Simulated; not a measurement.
# Si4Sr, a composed functional: a self-consistent calculation at fixed positions

Program: an electronic-structure code (development build), plane waves with its own PAW datasets. The cell is a known structure type with other elements put in, at an estimated volume. It was generated, and needn't be a real material.

## Input

Lengths are in Å, energies in eV and positions fractional. Keys for the starting density, mixing and convergence are left out.

```yaml
crystal:
  lattice:
    - [0.0, 4.401468, 0.0]
    - [4.401468, 0.0, 0.0]
    - [2.200734, 2.200734, -5.217091]
  atoms:
    - { symbol: Si, position: [0.75, 0.25, 0.5] }
    - { symbol: Si, position: [0.25, 0.75, 0.5] }
    - { symbol: Si, position: [0.377, 0.377, 0.246] }
    - { symbol: Si, position: [0.623, 0.623, 0.754] }
    - { symbol: Sr, position: [0.0, 0.0, 0.0] }
kpoints:
  mp_grid: { grid: [3, 3, 2], shift: [0, 0, 0] }
magnetization:
  spin_polarized: false
scf:
  occupations: { method: gaussian, width: 0.0536 }
hamiltonian:
  pseudopotentials: { kind: paw }
  xc:
    exchange: pbe
    correlation: pbe
    exx: { coeff: 0.14, omega: 0.339 }
basis:
  ecutwfc: 420
```

## Result

The hybrid ran on the mesh above. Its free energy and density were then corrected to a 5×5×4 mesh, by adding the change that a PBE run showed between the two meshes.

- Free energy: -6089.7129 eV per cell, -1217.9426 eV per atom (its zero depends on the PAW datasets)
- Valence electrons: 26
- k-points at the start of the run: 8
- Spin: not polarised

Electrons near each atom are the smooth valence density's integral over a sphere (radii in Å: Si 1.40, Sr 1.40). The spheres may overlap, only waves up to 11 Å⁻¹ are summed, and the values aren't ionic charges.

| Atom | Electrons |
|---|---|
| Si 1 | 3.24 |
| Si 2 | 3.24 |
| Si 3 | 3.34 |
| Si 4 | 3.34 |
| Sr 5 | 8.06 |

Long-wave Fourier components of the smooth valence density, as its integral over the cell times exp(-iG·r), in electrons:

| h k l | d, Å | Re | Im |
|---|---|---|---|
| 0 0 1 | 5.217 | 2.20 | 0.00 |
| 0 1 0 | 4.055 | 3.33 | 0.00 |
| 0 1 1 | 4.055 | 3.32 | 0.00 |
| 1 0 0 | 4.055 | 3.33 | 0.00 |
| 1 0 1 | 4.055 | 3.32 | 0.00 |
| 1 1 1 | 3.112 | 4.78 | 0.00 |
| 1 -1 0 | 3.112 | 4.76 | 0.00 |
| 0 1 2 | 2.729 | 5.14 | 0.00 |
| 0 1 -1 | 2.729 | 5.12 | 0.00 |
| 1 0 2 | 2.729 | 5.14 | 0.00 |
| 1 0 -1 | 2.729 | 5.12 | 0.00 |
| 1 1 0 | 2.673 | 5.34 | 0.00 |
| 1 1 2 | 2.673 | 5.34 | 0.00 |
| 1 -1 1 | 2.673 | 5.34 | 0.00 |

This state isn't known to be the ground state.
